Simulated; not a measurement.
# Rh4O6, r2SCAN: a self-consistent calculation at fixed positions

Program: an electronic-structure code (development build), plane waves with its own PAW datasets. The cell matches entry 1010584 of the Crystallography Open Database, at 1.029 times its volume per atom.

## Input

Lengths are in Å, energies in eV and positions fractional. Keys for the starting density, mixing and convergence are left out.

```yaml
crystal:
  lattice:
    - [5.50243357, 0.0, 0.0]
    - [3.10076771, 4.54555532, 0.0]
    - [3.10076771, 1.63831173, 4.24004405]
  atoms:
    - { symbol: Rh, position: [0.1, 0.1, 0.1] }
    - { symbol: Rh, position: [0.4, 0.4, 0.4] }
    - { symbol: Rh, position: [0.9, 0.9, 0.9] }
    - { symbol: Rh, position: [0.6, 0.6, 0.6] }
    - { symbol: O, position: [0.7, 0.8, 0.25] }
    - { symbol: O, position: [0.25, 0.7, 0.8] }
    - { symbol: O, position: [0.8, 0.25, 0.7] }
    - { symbol: O, position: [0.3, 0.2, 0.75] }
    - { symbol: O, position: [0.75, 0.3, 0.2] }
    - { symbol: O, position: [0.2, 0.75, 0.3] }
kpoints:
  mp_grid: { grid: [4, 4, 4], shift: [0.5, 0.5, 0.5] }
magnetization:
  spin_polarized: false
scf:
  occupations: { method: fermi_dirac }
  lower_state_search: "off"
hamiltonian:
  pseudopotentials: { kind: paw }
  xc: r2scan
basis:
  ecutwfc: 500
```

## Result

- Free energy: -29024.4701 eV per cell, -2902.4470 eV per atom (its zero depends on the PAW datasets)
- Energy extrapolated to zero smearing: -29024.3776 eV per cell
- Valence electrons: 104
- k-points at the start of the run: 10
- Spin: not polarised

Electrons near each atom are the smooth valence density's integral over a sphere (radii in Å: Rh 1.40, O 0.95). The spheres may overlap, only waves up to 11 Å⁻¹ are summed, and the values aren't ionic charges.

| Atom | Electrons |
|---|---|
| Rh 1 | 20.52 |
| Rh 2 | 20.52 |
| Rh 3 | 20.52 |
| Rh 4 | 20.52 |
| O 5 | 6.77 |
| O 6 | 6.77 |
| O 7 | 6.77 |
| O 8 | 6.77 |
| O 9 | 6.77 |
| O 10 | 6.77 |

Long-wave Fourier components of the smooth valence density, as its integral over the cell times exp(-iG·r), in electrons:

| h k l | d, Å | Re | Im |
|---|---|---|---|
| 0 1 1 | 3.749 | 24.0 | 0.00 |
| 1 0 1 | 3.749 | 24.0 | 0.00 |
| 1 1 0 | 3.749 | 24.0 | 0.00 |
| 1 1 2 | 2.739 | -38.8 | 0.00 |
| 1 2 1 | 2.739 | -38.8 | 0.00 |
| 2 1 1 | 2.739 | -38.8 | 0.00 |
| 1 0 -1 | 2.571 | 28.6 | 0.00 |
| 1 -1 0 | 2.571 | 28.6 | 0.00 |
| 0 1 -1 | 2.571 | 28.6 | 0.00 |
| 2 2 2 | 2.317 | -47.3 | 0.00 |
| 0 1 2 | 2.248 | -8.58 | 0.00 |
| 0 2 1 | 2.248 | 8.58 | 0.00 |
| 1 0 2 | 2.248 | 8.58 | 0.00 |
| 1 2 0 | 2.248 | -8.58 | 0.00 |

This state isn't known to be the ground state.
